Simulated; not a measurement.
# CH4, r2SCAN: a self-consistent calculation at fixed positions

Program: an electronic-structure code (development build), plane waves with its own PAW datasets. The system is an isolated atom, molecule or cluster in a periodic box.

## Input

Lengths are in Å, energies in eV and positions fractional. Keys for the starting density, mixing and convergence are left out.

```yaml
crystal:
  lattice:
    - [10.05674, 0.0, 0.0]
    - [0.0, 10.199348, 0.0]
    - [0.0, 0.0, 10.130864]
  atoms:
    - { symbol: C, position: [0.498957998, 0.483356204, 0.486139552] }
    - { symbol: H, position: [0.462338012, 0.465525148, 0.580910765] }
    - { symbol: H, position: [0.577821837, 0.416275224, 0.470164191] }
    - { symbol: H, position: [0.422178163, 0.473490063, 0.419089235] }
    - { symbol: H, position: [0.543037205, 0.583724776, 0.482751055] }
kpoints:
  mp_grid: { grid: [1, 1, 1], shift: [0.0, 0.0, 0.0] }
magnetization:
  spin_polarized: false
scf:
  occupations: { method: fixed }
  lower_state_search: "off"
hamiltonian:
  pseudopotentials: { kind: paw }
  xc: r2scan
basis:
  ecutwfc: 500
```

## Result

- Free energy: -316.5669 eV per cell, -63.3134 eV per atom (its zero depends on the PAW datasets)
- Valence electrons: 8
- k-points at the start of the run: 1
- Spin: not polarised

Electrons near each atom are the smooth valence density's integral over a sphere (radii in Å: C 1.06, H 0.66). The spheres may overlap, only waves up to 11 Å⁻¹ are summed, and the values aren't ionic charges.

| Atom | Electrons |
|---|---|
| C 1 | 4.73 |
| H 2 | 0.94 |
| H 3 | 0.91 |
| H 4 | 0.95 |
| H 5 | 0.84 |

Long-wave Fourier components of the smooth valence density, as its integral over the cell times exp(-iG·r), in electrons:

| h k l | d, Å | Re | Im |
|---|---|---|---|
| 0 1 0 | 10.199 | -7.37 | -0.76 |
| 0 0 1 | 10.131 | -7.40 | -0.62 |
| 1 0 0 | 10.057 | -7.39 | 0.01 |
| 0 1 1 | 7.188 | 6.76 | 1.24 |
| 0 1 -1 | 7.188 | 6.86 | 0.12 |
| 1 1 0 | 7.161 | 6.79 | 0.74 |
| 1 -1 0 | 7.161 | 6.84 | -0.61 |
| 1 0 1 | 7.137 | 6.84 | 0.47 |
| 1 0 -1 | 7.137 | 6.84 | -0.60 |
| 1 1 1 | 5.848 | -6.25 | -1.10 |
| 1 1 -1 | 5.848 | -6.34 | -0.11 |
| 1 -1 1 | 5.848 | -6.35 | 0.13 |
| 1 -1 -1 | 5.848 | -6.30 | 1.08 |
| 0 2 0 | 5.100 | 5.75 | 1.32 |

This state isn't known to be the ground state.
